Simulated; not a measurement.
# Hg4Cs4, r2SCAN: a self-consistent calculation at fixed positions

Program: an electronic-structure code (development build), plane waves with its own PAW datasets. The cell is a known structure type with other elements put in, then strained and with its atoms displaced. It was generated, and needn't be a real material.

## Input

Lengths are in Å, energies in eV and positions fractional. Keys for the starting density, mixing and convergence are left out.

```yaml
crystal:
  lattice:
    - [6.955513, -0.00048, -0.00034]
    - [-0.347792, 7.128763, 0.001714]
    - [-1.532918, -2.139984, 6.971793]
  atoms:
    - { symbol: Hg, position: [0.192076, 0.097653, 0.298298] }
    - { symbol: Hg, position: [0.794572, 0.898648, 0.690183] }
    - { symbol: Cs, position: [0.674588, 0.793316, 0.165045] }
    - { symbol: Cs, position: [0.326456, 0.196502, 0.849773] }
    - { symbol: Hg, position: [0.866223, 0.292906, 0.040476] }
    - { symbol: Hg, position: [0.128996, 0.697233, 0.955406] }
    - { symbol: Cs, position: [0.285711, 0.647275, 0.497666] }
    - { symbol: Cs, position: [0.715152, 0.335703, 0.495907] }
kpoints:
  mp_grid: { grid: [3, 3, 3], shift: [0.0, 0.0, 0.5] }
magnetization:
  spin_polarized: false
scf:
  occupations: { method: fermi_dirac, width: 0.058 }
  lower_state_search: "off"
hamiltonian:
  pseudopotentials: { kind: paw }
  xc: r2scan
basis:
  ecutwfc: 500
```

## Result

- Free energy: -78056.6318 eV per cell, -9757.0790 eV per atom (its zero depends on the PAW datasets)
- Energy extrapolated to zero smearing: -78056.6028 eV per cell
- Valence electrons: 116
- k-points at the start of the run: 14
- Spin: not polarised

Electrons near each atom are the smooth valence density's integral over a sphere (radii in Å: Hg 1.40, Cs 1.40). The spheres may overlap, only waves up to 11 Å⁻¹ are summed, and the values aren't ionic charges.

| Atom | Electrons |
|---|---|
| Hg 1 | 18.55 |
| Hg 2 | 18.55 |
| Cs 3 | 6.68 |
| Cs 4 | 6.68 |
| Hg 5 | 18.55 |
| Hg 6 | 18.54 |
| Cs 7 | 6.69 |
| Cs 8 | 6.69 |

Long-wave Fourier components of the smooth valence density, as its integral over the cell times exp(-iG·r), in electrons:

| h k l | d, Å | Re | Im |
|---|---|---|---|
| 0 0 1 | 6.972 | 16.7 | -0.62 |
| 0 1 0 | 6.815 | 15.1 | -0.28 |
| 1 0 0 | 6.764 | 26.7 | 0.88 |
| 0 1 -1 | 5.797 | 7.74 | -0.66 |
| 1 0 -1 | 5.526 | 33.5 | -0.40 |
| 1 -1 0 | 5.096 | -2.90 | 1.47 |
| 1 1 -1 | 4.622 | 41.5 | 0.70 |
| 1 1 0 | 4.552 | 5.81 | 0.42 |
| 1 0 1 | 4.380 | 2.50 | -1.94 |
| 0 1 1 | 4.286 | -27.7 | -1.72 |
| 1 -1 1 | 4.210 | -33.0 | -2.65 |
| 1 -1 -1 | 4.025 | -17.0 | 0.31 |
| 0 1 -2 | 3.555 | -34.1 | 0.72 |
| 0 2 -1 | 3.492 | -8.62 | -2.13 |

This state isn't known to be the ground state.
